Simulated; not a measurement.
# AgSbLi2, a composed functional: a self-consistent calculation at fixed positions

Program: an electronic-structure code (development build), plane waves with its own PAW datasets. The cell is strained, with displaced atoms. It was generated, and needn't be a real material.

## Input

Lengths are in Å, energies in eV and positions fractional. Keys for the starting density, mixing and convergence are left out.

```yaml
crystal:
  lattice:
    - [0.006631, 3.25653, 3.259757]
    - [3.269189, 0.014279, 3.252109]
    - [3.269978, 3.24967, 0.01349]
  atoms:
    - { symbol: Ag, position: [0.74127, 0.728122, 0.750187] }
    - { symbol: Sb, position: [0.025769, 0.954119, 0.016209] }
    - { symbol: Li, position: [0.224094, 0.216927, 0.323985] }
    - { symbol: Li, position: [0.45245, 0.505104, 0.531718] }
kpoints:
  mp_grid: { grid: [5, 5, 5], shift: [0.5, 0.5, 0.5] }
magnetization:
  spin_polarized: false
scf:
  occupations: { method: fermi_dirac }
  lower_state_search: "off"
hamiltonian:
  pseudopotentials: { kind: paw }
  xc:
    exchange: { pbe: { weight: 1.0, kappa: 0.78, mu: 0.2328 } }
    correlation: pbe
basis:
  ecutwfc: 420
```

## Result

- Free energy: -14507.0713 eV per cell, -3626.7678 eV per atom (its zero depends on the PAW datasets)
- Energy extrapolated to zero smearing: -14507.0700 eV per cell
- Valence electrons: 40
- k-points at the start of the run: 63
- Spin: not polarised

Electrons near each atom are the smooth valence density's integral over a sphere (radii in Å: Ag 1.40, Sb 1.40, Li 1.40). The spheres may overlap, only waves up to 11 Å⁻¹ are summed, and the values aren't ionic charges.

| Atom | Electrons |
|---|---|
| Ag 1 | 18.18 |
| Sb 2 | 13.25 |
| Li 3 | 2.78 |
| Li 4 | 2.67 |

Long-wave Fourier components of the smooth valence density, as the integral over the cell of the density times exp(-iG·r), in electrons:

| h k l | d, Å | Re | Im |
|---|---|---|---|
| 1 1 1 | 3.770 | 11.4 | -12.0 |
| 1 0 0 | 3.760 | 7.97 | 10.1 |
| 0 0 1 | 3.749 | 7.49 | 12.0 |
| 0 1 0 | 3.748 | 6.44 | 15.4 |
| 0 1 1 | 3.266 | -3.89 | 0.00 |
| 1 1 0 | 3.249 | -3.62 | -1.55 |
| 1 0 1 | 3.246 | -4.08 | -2.41 |
| 1 2 1 | 2.306 | 19.1 | 5.54 |
| 1 1 2 | 2.305 | 19.5 | 0.30 |
| 2 1 1 | 2.304 | 19.5 | 2.18 |
| 1 0 -1 | 2.301 | 19.4 | 1.85 |
| 1 -1 0 | 2.300 | 19.1 | -3.30 |
| 0 1 -1 | 2.289 | 18.8 | 5.16 |
| 1 2 2 | 1.971 | 0.98 | 7.78 |

This state isn't known to be the ground state.
